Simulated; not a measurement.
# Cu2Te2, PBE +U: a self-consistent calculation at fixed positions

Program: an electronic-structure code (development build), plane waves with its own PAW datasets. The cell is a known structure type with other elements put in, at an estimated volume. It was generated, and needn't be a real material.

## Input

Lengths are in Å, energies in eV and positions fractional. Keys for the starting density, mixing and convergence are left out.

```yaml
crystal:
  lattice:
    - [2.92032344, 2.92032344, 0.0]
    - [-2.92032344, 2.92032344, 0.0]
    - [0.0, 0.0, 5.84064688]
  atoms:
    - { symbol: Cu, position: [0.0, 0.0, 0.0], spin: 1.0 }
    - { symbol: Cu, position: [0.5, 0.5, 0.5], spin: 1.0 }
    - { symbol: Te, position: [0.0, 0.0, 0.5] }
    - { symbol: Te, position: [0.5, 0.5, 0.0] }
kpoints:
  mp_grid: { grid: [4, 4, 3], shift: [0.5, 0.5, 0.0] }
magnetization:
  spin_polarized: true
scf:
  occupations: { method: fermi_dirac, width: 0.0116 }
hamiltonian:
  pseudopotentials: { kind: paw }
  xc: pbe
  hubbard:
    projectors: all-electron-ortho-atomic
    sites: [{ species: Cu, l: d, u_eff: 3.97 }]
basis:
  ecutwfc: 420
```

## Result

- Free energy: -27208.7193 eV per cell, -6802.1798 eV per atom (its zero depends on the PAW datasets)
- Energy extrapolated to zero smearing: -27208.7189 eV per cell
- Valence electrons: 70
- k-points at the start of the run: 6
- Spin: collinear, with every site's spin moment under 0.01 μB

Electrons near each atom are the smooth valence density's integral over a sphere (radii in Å: Cu 1.40, Te 1.40). The spheres may overlap, only waves up to 11 Å⁻¹ are summed, and the values aren't ionic charges.

| Atom | Electrons |
|---|---|
| Cu 1 | 18.21 |
| Cu 2 | 18.21 |
| Te 3 | 13.99 |
| Te 4 | 13.99 |

Long-wave Fourier components of the smooth valence density, as the integral over the cell of the density times exp(-iG·r), in electrons:

| h k l | d, Å | Re | Im |
|---|---|---|---|
| 0 1 1 | 3.372 | 10.0 | 0.00 |
| 0 1 -1 | 3.372 | 10.0 | 0.00 |
| 1 0 1 | 3.372 | 10.0 | 0.00 |
| 1 0 -1 | 3.372 | 10.0 | 0.00 |
| 0 0 2 | 2.920 | 47.0 | 0.00 |
| 1 1 0 | 2.920 | 46.9 | 0.00 |
| 1 -1 0 | 2.920 | 46.9 | 0.00 |
| 0 2 0 | 2.065 | 35.9 | 0.00 |
| 1 1 2 | 2.065 | 35.9 | 0.00 |
| 1 1 -2 | 2.065 | 35.9 | 0.00 |
| 1 -1 2 | 2.065 | 35.9 | 0.00 |
| 1 -1 -2 | 2.065 | 35.9 | 0.00 |
| 2 0 0 | 2.065 | 35.9 | 0.00 |
| 0 1 3 | 1.761 | 10.5 | 0.00 |

This state isn't known to be the ground state.
